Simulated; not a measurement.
# K2Ge2Cl2, HSE06: a self-consistent calculation at fixed positions

Program: an electronic-structure code (development build), plane waves with its own PAW datasets. The cell is a known structure type with other elements put in, at an estimated volume. It was generated, and needn't be a real material.

## Input

Lengths are in Å, energies in eV and positions fractional. Keys for the starting density, mixing and convergence are left out.

```yaml
crystal:
  lattice:
    - [4.825056, 0.0, 0.0]
    - [0.0, 4.825056, 0.0]
    - [0.0, 0.0, 8.606073]
  atoms:
    - { symbol: K, position: [0.25, 0.25, 0.618] }
    - { symbol: K, position: [0.75, 0.75, 0.382] }
    - { symbol: Ge, position: [0.25, 0.25, 0.217] }
    - { symbol: Ge, position: [0.75, 0.75, 0.783] }
    - { symbol: Cl, position: [0.75, 0.25, 0.0] }
    - { symbol: Cl, position: [0.25, 0.75, 0.0] }
kpoints:
  mp_grid: { grid: [2, 2, 1], shift: [0, 0, 0] }
magnetization:
  spin_polarized: false
scf:
  occupations: { method: fermi_dirac }
hamiltonian:
  pseudopotentials: { kind: paw }
  xc: hse06
basis:
  ecutwfc: 420
```

## Result

The hybrid ran on the mesh above. Its free energy and density were then corrected to a 4×4×2 mesh, by adding the change that a PBE run showed between the two meshes.

- Free energy: -13828.0804 eV per cell, -2304.6801 eV per atom (its zero depends on the PAW datasets)
- Valence electrons: 60
- k-points at the start of the run: 3
- Spin: not polarised

Electrons near each atom are the smooth valence density's integral over a sphere (radii in Å: K 1.40, Ge 1.40, Cl 1.28). The spheres may overlap, only waves up to 11 Å⁻¹ are summed, and the values aren't ionic charges.

| Atom | Electrons |
|---|---|
| K 1 | 7.85 |
| K 2 | 7.85 |
| Ge 3 | 12.26 |
| Ge 4 | 12.26 |
| Cl 5 | 6.11 |
| Cl 6 | 6.11 |

Long-wave Fourier components of the smooth valence density, as its integral over the cell times exp(-iG·r), in electrons:

| h k l | d, Å | Re | Im |
|---|---|---|---|
| 0 0 1 | 8.606 | 6.47 | 0.00 |
| 0 0 2 | 4.303 | -9.37 | 0.00 |
| 0 1 1 | 4.209 | -13.2 | 0.00 |
| 0 1 -1 | 4.209 | 13.2 | 0.00 |
| 1 0 1 | 4.209 | -13.2 | 0.00 |
| 1 0 -1 | 4.209 | 13.2 | 0.00 |
| 1 1 0 | 3.412 | -23.1 | 0.00 |
| 1 -1 0 | 3.412 | 23.1 | 0.00 |
| 0 1 2 | 3.212 | -18.4 | 0.00 |
| 0 1 -2 | 3.212 | 18.4 | 0.00 |
| 1 0 2 | 3.212 | -18.4 | 0.00 |
| 1 0 -2 | 3.212 | 18.4 | 0.00 |
| 1 1 1 | 3.172 | 11.3 | 0.00 |
| 1 1 -1 | 3.172 | 11.3 | 0.00 |

This state isn't known to be the ground state.
